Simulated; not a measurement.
# LiBa2OsO6, r2SCAN: a self-consistent calculation at fixed positions

Program: an electronic-structure code (development build), plane waves with its own PAW datasets. The cell matches entry 1535156 of the Crystallography Open Database, at 0.996 times its volume per atom.

## Input

Lengths are in Å, energies in eV and positions fractional. Keys for the starting density, mixing and convergence are left out.

```yaml
crystal:
  lattice:
    - [0.0, 4.04744087, 4.04744087]
    - [4.04744087, 0.0, 4.04744087]
    - [4.04744087, 4.04744087, 0.0]
  atoms:
    - { symbol: Li, position: [0.5, 0.5, 0.5] }
    - { symbol: Ba, position: [0.25, 0.25, 0.25] }
    - { symbol: Ba, position: [0.75, 0.75, 0.75] }
    - { symbol: Os, position: [0.0, 0.0, 0.0] }
    - { symbol: O, position: [0.767, 0.233, 0.233] }
    - { symbol: O, position: [0.233, 0.767, 0.233] }
    - { symbol: O, position: [0.233, 0.767, 0.767] }
    - { symbol: O, position: [0.767, 0.233, 0.767] }
    - { symbol: O, position: [0.233, 0.233, 0.767] }
    - { symbol: O, position: [0.767, 0.767, 0.233] }
kpoints:
  mp_grid: { grid: [4, 4, 4], shift: [0.0, 0.0, 0.0] }
magnetization:
  spin_polarized: false
scf:
  occupations: { method: fermi_dirac }
  lower_state_search: "off"
hamiltonian:
  pseudopotentials: { kind: paw }
  xc: r2scan
basis:
  ecutwfc: 500
```

## Result

- Free energy: -26950.1717 eV per cell, -2695.0172 eV per atom (its zero depends on the PAW datasets)
- Energy extrapolated to zero smearing: -26950.0954 eV per cell
- Valence electrons: 75
- k-points at the start of the run: 8
- Spin: not polarised

Electrons near each atom are the smooth valence density's integral over a sphere (radii in Å: Li 1.40, Ba 1.40, Os 1.40, O 0.95). The spheres may overlap, only waves up to 11 Å⁻¹ are summed, and the values aren't ionic charges.

| Atom | Electrons |
|---|---|
| Li 1 | 3.04 |
| Ba 2 | 7.38 |
| Ba 3 | 7.38 |
| Os 4 | 16.16 |
| O 5 | 5.73 |
| O 6 | 5.73 |
| O 7 | 5.73 |
| O 8 | 5.73 |
| O 9 | 5.73 |
| O 10 | 5.73 |

Long-wave Fourier components of the smooth valence density, as its integral over the cell times exp(-iG·r), in electrons:

| h k l | d, Å | Re | Im |
|---|---|---|---|
| 0 1 0 | 4.674 | 13.2 | 0.00 |
| 1 0 0 | 4.674 | 13.2 | 0.00 |
| 1 1 1 | 4.674 | 13.2 | 0.00 |
| 0 0 1 | 4.674 | 13.2 | 0.00 |
| 0 1 1 | 4.047 | 13.3 | 0.00 |
| 1 0 1 | 4.047 | 13.3 | 0.00 |
| 1 1 0 | 4.047 | 13.3 | 0.00 |
| 1 2 1 | 2.862 | 8.03 | 0.00 |
| 1 -1 0 | 2.862 | 8.03 | 0.00 |
| 2 1 1 | 2.862 | 8.03 | 0.00 |
| 0 1 -1 | 2.862 | 8.03 | 0.00 |
| 1 0 -1 | 2.862 | 8.03 | 0.00 |
| 1 1 2 | 2.862 | 8.03 | 0.00 |
| 0 2 1 | 2.441 | 4.47 | 0.00 |

This state isn't known to be the ground state.
